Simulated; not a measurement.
# Lu2Cl2O4H4, a composed functional: a self-consistent calculation at fixed positions

Program: an electronic-structure code (development build), plane waves with its own PAW datasets. The cell matches entry 4315699 of the Crystallography Open Database, at 1.011 times its volume per atom.

## Input

Lengths are in Å, energies in eV and positions fractional. Keys for the starting density, mixing and convergence are left out.

```yaml
crystal:
  lattice:
    - [6.20646415, 0.0, 0.0]
    - [0.0, 3.52611952, 0.0]
    - [-1.69250325, 0.0, 6.35374962]
  atoms:
    - { symbol: Lu, position: [0.27931, 0.25, 0.10637] }
    - { symbol: Lu, position: [0.72069, 0.75, 0.89363] }
    - { symbol: Cl, position: [0.2271, 0.75, 0.4222] }
    - { symbol: Cl, position: [0.7729, 0.25, 0.5778] }
    - { symbol: O, position: [0.1052, 0.75, 0.906] }
    - { symbol: O, position: [0.8948, 0.25, 0.094] }
    - { symbol: H, position: [0.131, 0.75, 0.7645] }
    - { symbol: H, position: [0.869, 0.25, 0.2355] }
    - { symbol: O, position: [0.5412, 0.75, 0.1582] }
    - { symbol: O, position: [0.4588, 0.25, 0.8418] }
    - { symbol: H, position: [0.6442, 0.75, 0.2996] }
    - { symbol: H, position: [0.3558, 0.25, 0.7004] }
kpoints:
  mp_grid: { grid: [3, 5, 3], shift: [0.5, 0.0, 0.5] }
magnetization:
  spin_polarized: false
scf:
  occupations: { method: gaussian, width: 0.0923 }
  lower_state_search: "off"
hamiltonian:
  pseudopotentials: { kind: paw }
  xc: { exchange: r2scan, correlation: pbe }
basis:
  ecutwfc: 500
```

## Result

- Free energy: -34005.7233 eV per cell, -2833.8103 eV per atom (its zero depends on the PAW datasets)
- Energy extrapolated to zero smearing: -34005.7233 eV per cell
- Valence electrons: 92
- k-points at the start of the run: 15
- Spin: not polarised

Electrons near each atom are the smooth valence density's integral over a sphere (radii in Å: Lu 1.40, Cl 1.28, O 0.95, H 0.66). The spheres may overlap, only waves up to 11 Å⁻¹ are summed, and the values aren't ionic charges.

| Atom | Electrons |
|---|---|
| Lu 1 | 22.84 |
| Lu 2 | 22.84 |
| Cl 3 | 6.30 |
| Cl 4 | 6.30 |
| O 5 | 5.93 |
| O 6 | 5.93 |
| H 7 | 1.01 |
| H 8 | 1.01 |
| O 9 | 5.93 |
| O 10 | 5.93 |
| H 11 | 1.01 |
| H 12 | 1.01 |

Long-wave Fourier components of the smooth valence density, as its integral over the cell times exp(-iG·r), in electrons:

| h k l | d, Å | Re | Im |
|---|---|---|---|
| 0 0 1 | 6.354 | 39.8 | 0.00 |
| 1 0 0 | 5.997 | -8.30 | 0.00 |
| 1 0 -1 | 5.060 | 17.0 | 0.00 |
| 1 0 1 | 3.890 | -25.7 | 0.00 |
| 0 0 2 | 3.177 | 10.4 | 0.00 |
| 1 0 -2 | 3.164 | 25.6 | 0.00 |
| 0 1 1 | 3.083 | -15.5 | 0.00 |
| 0 1 -1 | 3.083 | 15.5 | 0.00 |
| 1 1 0 | 3.040 | -23.6 | 0.00 |
| 1 -1 0 | 3.040 | 23.6 | 0.00 |
| 2 0 -1 | 3.030 | -20.9 | 0.00 |
| 2 0 0 | 2.999 | -28.9 | 0.00 |
| 1 1 -1 | 2.893 | -20.1 | 0.00 |
| 1 -1 -1 | 2.893 | 20.1 | 0.00 |

This state isn't known to be the ground state.
